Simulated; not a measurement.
# KAg2Hg4Sb, a composed functional: a self-consistent calculation at fixed positions

Program: an electronic-structure code (development build), plane waves with its own PAW datasets. The cell is a known structure type with other elements put in, at an estimated volume. It was generated, and needn't be a real material.

## Input

Lengths are in Å, energies in eV and positions fractional. Keys for the starting density, mixing and convergence are left out.

```yaml
crystal:
  lattice:
    - [-3.578144, 3.578144, 4.384603]
    - [3.578144, -3.578144, 4.384603]
    - [3.578144, 3.578144, -4.384603]
  atoms:
    - { symbol: K, position: [0.0, 0.0, 0.0] }
    - { symbol: Ag, position: [0.75, 0.25, 0.5] }
    - { symbol: Ag, position: [0.25, 0.75, 0.5] }
    - { symbol: Hg, position: [0.857, 0.459, 0.0] }
    - { symbol: Hg, position: [0.541, 0.541, 0.398] }
    - { symbol: Hg, position: [0.459, 0.857, 0.0] }
    - { symbol: Hg, position: [0.143, 0.143, 0.602] }
    - { symbol: Sb, position: [0.5, 0.5, 0.0] }
kpoints:
  mp_grid: { grid: [2, 2, 2], shift: [0, 0, 0] }
magnetization:
  spin_polarized: false
scf:
  occupations: { method: fermi_dirac }
hamiltonian:
  pseudopotentials: { kind: paw }
  xc:
    exchange: pbe
    correlation: pbe
    exx: { coeff: 0.172, omega: 0.281 }
basis:
  ecutwfc: 420
```

## Result

The hybrid ran on the mesh above. Its free energy and density were then corrected to a 3×3×4 mesh, by adding the change that a PBE run showed between the two meshes.

- Free energy: -78470.0387 eV per cell, -9808.7548 eV per atom (its zero depends on the PAW datasets)
- Valence electrons: 142
- k-points at the start of the run: 4
- Spin: not polarised

Electrons near each atom are the smooth valence density's integral over a sphere (radii in Å: K 1.40, Ag 1.40, Hg 1.40, Sb 1.40). The spheres may overlap, only waves up to 11 Å⁻¹ are summed, and the values aren't ionic charges.

| Atom | Electrons |
|---|---|
| K 1 | 7.84 |
| Ag 2 | 18.11 |
| Ag 3 | 18.11 |
| Hg 4 | 18.76 |
| Hg 5 | 18.76 |
| Hg 6 | 18.76 |
| Hg 7 | 18.76 |
| Sb 8 | 13.66 |

Long-wave Fourier components of the smooth valence density, as its integral over the cell times exp(-iG·r), in electrons:

| h k l | d, Å | Re | Im |
|---|---|---|---|
| 0 1 0 | 5.544 | -17.2 | 0.00 |
| 0 1 -1 | 5.544 | -17.2 | 0.00 |
| 1 0 0 | 5.544 | -17.2 | 0.00 |
| 1 0 -1 | 5.544 | -17.2 | 0.00 |
| 0 0 1 | 5.060 | -6.91 | 0.00 |
| 1 -1 0 | 5.060 | -6.92 | 0.00 |
| 1 1 -1 | 4.385 | -38.7 | -0.01 |
| 1 -1 1 | 3.578 | -1.39 | 0.00 |
| 1 -1 -1 | 3.578 | -1.39 | 0.00 |
| 0 2 -1 | 3.314 | 39.9 | 44.5 |
| 1 1 0 | 3.314 | 39.9 | -44.5 |
| 1 1 -2 | 3.314 | 39.9 | -44.5 |
| 2 0 -1 | 3.314 | 39.9 | 44.5 |
| 0 1 1 | 3.006 | 3.08 | 23.7 |

This state isn't known to be the ground state.
